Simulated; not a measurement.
# Rb2Cu2S8, a composed functional +U: a self-consistent calculation at fixed positions

Program: an electronic-structure code (development build), plane waves with its own PAW datasets. The cell is a known structure type with other elements put in, at an estimated volume. It was generated, and needn't be a real material.

## Input

Lengths are in Å, energies in eV and positions fractional. Keys for the starting density, mixing and convergence are left out.

```yaml
crystal:
  lattice:
    - [5.384526, 0.0, 0.0]
    - [-2.495187, 6.728404, 0.0]
    - [-1.098543, -2.928246, 8.518804]
  atoms:
    - { symbol: Rb, position: [0.37517, 0.64348, 0.25853] }
    - { symbol: Rb, position: [0.62483, 0.35652, 0.74147] }
    - { symbol: Cu, position: [0.2537, 0.0084, 0.0099] }
    - { symbol: Cu, position: [0.7463, 0.9916, 0.9901] }
    - { symbol: S, position: [0.0118, 0.0825, 0.8176] }
    - { symbol: S, position: [0.9882, 0.9175, 0.1824] }
    - { symbol: S, position: [0.6742, 0.2811, 0.1364] }
    - { symbol: S, position: [0.3258, 0.7189, 0.8636] }
    - { symbol: S, position: [0.0858, 0.186, 0.3682] }
    - { symbol: S, position: [0.9142, 0.814, 0.6318] }
    - { symbol: S, position: [0.7403, 0.2422, 0.3517] }
    - { symbol: S, position: [0.2597, 0.7578, 0.6483] }
kpoints:
  mp_grid: { grid: [4, 3, 2], shift: [0.0, 0.0, 0.5] }
magnetization:
  spin_polarized: false
scf:
  occupations: { method: gaussian, width: 0.0612 }
  lower_state_search: "off"
hamiltonian:
  pseudopotentials: { kind: paw }
  xc: { exchange: { rpbe: 0.33, pbe: 0.67 }, correlation: pbe }
  hubbard:
    projectors: all-electron-ortho-atomic
    sites: [{ species: Cu, l: d, u_eff: 4.21 }]
basis:
  ecutwfc: 420
```

## Result

- Free energy: -27022.6342 eV per cell, -2251.8862 eV per atom (its zero depends on the PAW datasets)
- Energy extrapolated to zero smearing: -27022.6342 eV per cell
- Valence electrons: 104
- k-points at the start of the run: 12
- Spin: not polarised

Electrons near each atom are the smooth valence density's integral over a sphere (radii in Å: Rb 1.40, Cu 1.40, S 1.32). The spheres may overlap, only waves up to 11 Å⁻¹ are summed, and the values aren't ionic charges.

| Atom | Electrons |
|---|---|
| Rb 1 | 7.44 |
| Rb 2 | 7.44 |
| Cu 3 | 18.83 |
| Cu 4 | 18.83 |
| S 5 | 5.52 |
| S 6 | 5.52 |
| S 7 | 5.52 |
| S 8 | 5.52 |
| S 9 | 5.59 |
| S 10 | 5.59 |
| S 11 | 5.60 |
| S 12 | 5.60 |

Eigenvalues of the Hubbard occupation matrices (for one spin):

- Cu 3 3d: 0.98 0.98 0.98 0.98 0.99
- Cu 4 3d: 0.98 0.98 0.98 0.98 0.99

Long-wave Fourier components of the smooth valence density, as its integral over the cell times exp(-iG·r), in electrons:

| h k l | d, Å | Re | Im |
|---|---|---|---|
| 0 0 1 | 8.519 | 33.5 | 0.00 |
| 0 1 0 | 6.363 | 37.7 | 0.00 |
| 0 1 -1 | 6.145 | 41.4 | 0.00 |
| 1 -1 0 | 4.947 | -1.02 | 0.00 |
| 1 0 0 | 4.909 | 1.96 | 0.00 |
| 1 0 -1 | 4.762 | -3.14 | 0.00 |
| 0 1 1 | 4.451 | 28.2 | 0.00 |
| 1 -1 1 | 4.310 | 6.20 | 0.00 |
| 0 0 2 | 4.259 | 11.6 | 0.00 |
| 1 -1 -1 | 4.246 | -5.54 | 0.00 |
| 0 1 -2 | 4.232 | 26.5 | 0.00 |
| 1 0 1 | 3.879 | -4.69 | 0.00 |
| 1 0 -2 | 3.670 | 1.82 | 0.00 |
| 1 1 -1 | 3.489 | 2.67 | 0.00 |

This state isn't known to be the ground state.
